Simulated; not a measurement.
# In4P4Mg2, r2SCAN: a self-consistent calculation at fixed positions

Program: an electronic-structure code (development build), plane waves with its own PAW datasets. The cell is a known structure type with other elements put in, then strained and with its atoms displaced. It was generated, and needn't be a real material.

## Input

Lengths are in Å, energies in eV and positions fractional. Keys for the starting density, mixing and convergence are left out.

```yaml
crystal:
  lattice:
    - [7.859512, 0.012399, -0.09496]
    - [0.012399, 7.788786, 0.210368]
    - [-0.047512, 0.105254, 3.914288]
  atoms:
    - { symbol: In, position: [0.378182, 0.862572, 0.013984] }
    - { symbol: In, position: [0.085547, 0.377708, 0.001976] }
    - { symbol: In, position: [0.619565, 0.099801, 0.960642] }
    - { symbol: In, position: [0.897628, 0.598543, 0.012863] }
    - { symbol: P, position: [0.185443, 0.687838, 0.488501] }
    - { symbol: P, position: [0.313393, 0.179442, 0.490774] }
    - { symbol: P, position: [0.842514, 0.311891, 0.511029] }
    - { symbol: P, position: [0.667869, 0.829592, 0.494644] }
    - { symbol: Mg, position: [0.982215, 0.014458, 0.013719] }
    - { symbol: Mg, position: [0.496994, 0.487286, 0.013194] }
kpoints:
  mp_grid: { grid: [3, 3, 5], shift: [0.0, 0.0, 0.0] }
magnetization:
  spin_polarized: false
scf:
  occupations: { method: fermi_dirac }
  lower_state_search: "off"
hamiltonian:
  pseudopotentials: { kind: paw }
  xc: r2scan
basis:
  ecutwfc: 500
```

## Result

- Free energy: -29331.8829 eV per cell, -2933.1883 eV per atom (its zero depends on the PAW datasets)
- Energy extrapolated to zero smearing: -29331.7995 eV per cell
- Valence electrons: 92
- k-points at the start of the run: 23
- Spin: not polarised

Electrons near each atom are the smooth valence density's integral over a sphere (radii in Å: In 1.40, P 1.39, Mg 1.40). The spheres may overlap, only waves up to 11 Å⁻¹ are summed, and the values aren't ionic charges.

| Atom | Electrons |
|---|---|
| In 1 | 11.41 |
| In 2 | 11.64 |
| In 3 | 11.42 |
| In 4 | 11.57 |
| P 5 | 4.18 |
| P 6 | 4.08 |
| P 7 | 4.26 |
| P 8 | 4.15 |
| Mg 9 | 8.62 |
| Mg 10 | 8.56 |

Long-wave Fourier components of the smooth valence density, as its integral over the cell times exp(-iG·r), in electrons:

| h k l | d, Å | Re | Im |
|---|---|---|---|
| 1 0 0 | 7.858 | 2.66 | 1.18 |
| 0 1 0 | 7.780 | -0.22 | -1.00 |
| 1 1 0 | 5.540 | -8.26 | -2.49 |
| 1 -1 0 | 5.517 | -13.4 | 4.79 |
| 2 0 0 | 3.929 | 16.8 | 2.92 |
| 0 0 1 | 3.909 | 40.6 | -1.01 |
| 0 2 0 | 3.890 | 12.7 | 0.82 |
| 0 1 1 | 3.571 | 1.09 | 1.11 |
| 1 0 -1 | 3.534 | 3.66 | 3.07 |
| 2 1 0 | 3.513 | -18.9 | -4.67 |
| 2 -1 0 | 3.501 | 9.58 | 1.34 |
| 1 2 0 | 3.492 | 15.4 | 3.48 |
| 1 -2 0 | 3.481 | -13.2 | 7.14 |
| 1 0 1 | 3.466 | -0.12 | 0.00 |

This state isn't known to be the ground state.
